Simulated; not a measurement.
# TmInNi4, HSE06: a self-consistent calculation at fixed positions

Program: an electronic-structure code (development build), plane waves with its own PAW datasets. The cell matches entry 7222521 of the Crystallography Open Database, at 1.049 times its volume per atom.

## Input

Lengths are in Å, energies in eV and positions fractional. Keys for the starting density, mixing and convergence are left out.

```yaml
crystal:
  lattice:
    - [0.0, 3.553663, 3.553663]
    - [3.553663, 0.0, 3.553663]
    - [3.553663, 3.553663, 0.0]
  atoms:
    - { symbol: Tm, position: [0.75, 0.75, 0.75] }
    - { symbol: In, position: [0.0, 0.0, 0.0] }
    - { symbol: Ni, position: [0.37437, 0.37437, 0.37437] }
    - { symbol: Ni, position: [0.87689, 0.37437, 0.37437] }
    - { symbol: Ni, position: [0.37437, 0.37437, 0.87689] }
    - { symbol: Ni, position: [0.37437, 0.87689, 0.37437] }
kpoints:
  mp_grid: { grid: [3, 3, 3], shift: [0, 0, 0] }
magnetization:
  spin_polarized: false
scf:
  occupations: { method: fermi_dirac, width: 0.1431 }
hamiltonian:
  pseudopotentials: { kind: paw }
  xc: hse06
basis:
  ecutwfc: 420
```

## Result

The hybrid ran on the mesh above. Its free energy and density were then corrected to a 5×5×5 mesh, by adding the change that a PBE run showed between the two meshes.

- Free energy: -41862.7823 eV per cell, -6977.1304 eV per atom (its zero depends on the PAW datasets)
- Valence electrons: 108
- Spin: not polarised

Electrons near each atom are the smooth valence density's integral over a sphere (radii in Å: Tm 1.40, In 1.40, Ni 1.38). The spheres may overlap, only waves up to 11 Å⁻¹ are summed, and the values aren't ionic charges.

| Atom | Electrons |
|---|---|
| Tm 1 | 20.71 |
| In 2 | 11.41 |
| Ni 3 | 17.72 |
| Ni 4 | 17.72 |
| Ni 5 | 17.71 |
| Ni 6 | 17.71 |

Long-wave Fourier components of the smooth valence density, as its integral over the cell times exp(-iG·r), in electrons:

| h k l | d, Å | Re | Im |
|---|---|---|---|
| 0 0 1 | 4.103 | -12.1 | -3.85 |
| 0 1 0 | 4.103 | -12.1 | -3.85 |
| 1 0 0 | 4.103 | -12.1 | -3.85 |
| 1 1 1 | 4.103 | -12.1 | 3.85 |
| 0 1 1 | 3.554 | -8.95 | -0.01 |
| 1 0 1 | 3.554 | -8.95 | 0.00 |
| 1 1 0 | 3.554 | -8.95 | 0.00 |
| 0 1 -1 | 2.513 | 20.3 | 0.00 |
| 1 0 -1 | 2.513 | 20.3 | 0.00 |
| 1 1 2 | 2.513 | 20.3 | 0.00 |
| 1 -1 0 | 2.513 | 20.3 | 0.00 |
| 1 2 1 | 2.513 | 20.3 | 0.00 |
| 2 1 1 | 2.513 | 20.3 | 0.00 |
| 0 1 2 | 2.143 | 21.0 | -28.0 |

This state isn't known to be the ground state.
